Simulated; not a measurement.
# Mn2F2, PBE: a self-consistent calculation at fixed positions

Program: an electronic-structure code (development build), plane waves with its own PAW datasets. The cell is a known structure type with other elements put in, at an estimated volume, with no exact symmetry. It was generated, and needn't be a real material.

## Input

Lengths are in Å, energies in eV and positions fractional. Keys for the starting density, mixing and convergence are left out.

```yaml
crystal:
  lattice:
    - [5.573906, -0.008982, 0.030734]
    - [-0.004491, 2.842707, -0.007183]
    - [0.015367, -0.007183, 2.817858]
  atoms:
    - { symbol: Mn, position: [0.000529, 0.993045, 0.987706], spin: 3.35, spin_axis: [0.0, 0.0, 1.0] }
    - { symbol: F, position: [0.2504465, 0.501942, 0.487194] }
    - { symbol: Mn, position: [0.500529, 0.993045, 0.987706], spin: 3.35, spin_axis: [1.0, 0.0, 0.0] }
    - { symbol: F, position: [0.7504465, 0.501942, 0.487194] }
kpoints:
  mp_grid: { grid: [3, 6, 6], shift: [0.0, 0.5, 0.0] }
magnetization:
  noncollinear: true
  spin_orbit: false
scf:
  occupations: { method: methfessel_paxton, width: 0.089 }
hamiltonian:
  pseudopotentials: { kind: paw }
  xc: pbe
basis:
  ecutwfc: 420
```

## Result

The moments were held by a constraint that the input above leaves out: spin_locking {"lock_directions": true}.

- Free energy: -9411.6180 eV per cell, -2352.9045 eV per atom (its zero depends on the PAW datasets)
- Energy extrapolated to zero smearing: -9411.6183 eV per cell
- Valence electrons: 44
- k-points at the start of the run: 54
- Spin: spinor wavefunctions
- Total spin moment of the cell: about (4.2, 0.0, 4.2) μB

Electrons near each atom are the smooth valence density's integral over a sphere (radii in Å: Mn 1.40, F 0.96). The spheres may overlap, only waves up to 11 Å⁻¹ are summed, and the values aren't ionic charges. The spin moments are the program's own, under a smooth weight round each atom that overlaps its neighbours', so an atom can show some of a neighbour's spin and they needn't add up to the total.

| Atom | Electrons | Spin moment (x, y, z), μB |
|---|---|---|
| Mn 1 | 14.08 | 0.01, 0.00, 3.63 |
| F 2 | 6.67 | 0.18, 0.00, 0.18 |
| Mn 3 | 14.08 | 3.63, 0.00, 0.01 |
| F 4 | 6.67 | 0.18, 0.00, 0.18 |

Long-wave Fourier components of the smooth valence density, as its integral over the cell times exp(-iG·r), in electrons:

| h k l | d, Å | Re | Im |
|---|---|---|---|
| 0 1 0 | 2.843 | 9.67 | 1.01 |
| 0 0 1 | 2.818 | 9.55 | 0.70 |
| 2 0 0 | 2.787 | 9.59 | -0.07 |
| 0 1 -1 | 2.006 | 23.2 | -1.25 |
| 0 1 1 | 1.996 | 23.0 | 2.38 |
| 2 -1 0 | 1.993 | 23.2 | -0.72 |
| 2 0 1 | 1.992 | 23.0 | 1.66 |
| 2 1 0 | 1.987 | 23.1 | 0.42 |
| 2 0 -1 | 1.971 | 22.8 | -1.93 |
| 2 -1 1 | 1.636 | 5.97 | -0.21 |
| 2 1 1 | 1.627 | 5.85 | 0.99 |
| 2 1 -1 | 1.621 | 5.91 | 0.11 |
| 2 -1 -1 | 1.619 | 5.80 | -1.07 |
| 0 2 0 | 1.421 | 14.6 | 0.74 |
